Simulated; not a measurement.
# Ga2Se4Cd, PBE: a self-consistent calculation at fixed positions

Program: an electronic-structure code (development build), plane waves with its own PAW datasets. The cell is disordered. It was generated, and needn't be a real material.

## Input

Lengths are in Å, energies in eV and positions fractional. Keys for the starting density, mixing and convergence are left out.

```yaml
crystal:
  lattice:
    - [4.935294, -0.705177, -0.597716]
    - [0.141452, 6.091388, -0.448588]
    - [-0.349271, -0.712323, 5.384897]
  atoms:
    - { symbol: Ga, position: [0.420948, 0.493876, 0.072006] }
    - { symbol: Se, position: [0.205223, 0.239995, 0.568767] }
    - { symbol: Se, position: [0.647126, 0.073753, 0.096085] }
    - { symbol: Se, position: [0.719537, 0.429641, 0.531371] }
    - { symbol: Se, position: [0.722949, 0.978878, 0.585097] }
    - { symbol: Ga, position: [0.963167, 0.723041, 0.149162] }
    - { symbol: Cd, position: [0.218876, 0.762634, 0.697195] }
kpoints:
  mp_grid: { grid: [4, 3, 4], shift: [0.0, 0.5, 0.5] }
magnetization:
  spin_polarized: false
scf:
  occupations: { method: fermi_dirac }
  lower_state_search: "off"
hamiltonian:
  pseudopotentials: { kind: paw }
  xc: pbe
basis:
  ecutwfc: 420
```

## Result

- Free energy: -37695.2881 eV per cell, -5385.0412 eV per atom (its zero depends on the PAW datasets)
- Energy extrapolated to zero smearing: -37695.2282 eV per cell
- Valence electrons: 110
- k-points at the start of the run: 24
- Spin: not polarised

Electrons near each atom are the smooth valence density's integral over a sphere (radii in Å: Ga 1.40, Se 1.40, Cd 1.40). The spheres may overlap, only waves up to 11 Å⁻¹ are summed, and the values aren't ionic charges.

| Atom | Electrons |
|---|---|
| Ga 1 | 11.69 |
| Se 2 | 14.84 |
| Se 3 | 14.81 |
| Se 4 | 14.79 |
| Se 5 | 14.83 |
| Ga 6 | 11.67 |
| Cd 7 | 18.64 |

Long-wave Fourier components of the smooth valence density, as its integral over the cell times exp(-iG·r), in electrons:

| h k l | d, Å | Re | Im |
|---|---|---|---|
| 0 1 0 | 5.915 | 2.82 | 3.80 |
| 0 0 1 | 5.231 | -15.5 | 10.0 |
| 1 0 0 | 4.901 | -4.98 | 5.16 |
| 0 1 -1 | 4.451 | 3.01 | 6.33 |
| 1 -1 0 | 4.080 | -7.85 | -1.23 |
| 1 0 -1 | 3.972 | -24.8 | -4.46 |
| 0 1 1 | 3.541 | -5.80 | 15.4 |
| 1 1 0 | 3.528 | 9.33 | 25.1 |
| 1 1 -1 | 3.382 | -6.88 | 12.5 |
| 1 0 1 | 3.279 | 7.07 | 1.32 |
| 1 -1 -1 | 3.220 | 0.83 | 9.68 |
| 1 -1 1 | 3.214 | -6.87 | -4.89 |
| 0 2 0 | 2.958 | 0.29 | 0.93 |
| 0 2 -1 | 2.868 | 17.8 | -7.18 |

This state isn't known to be the ground state.
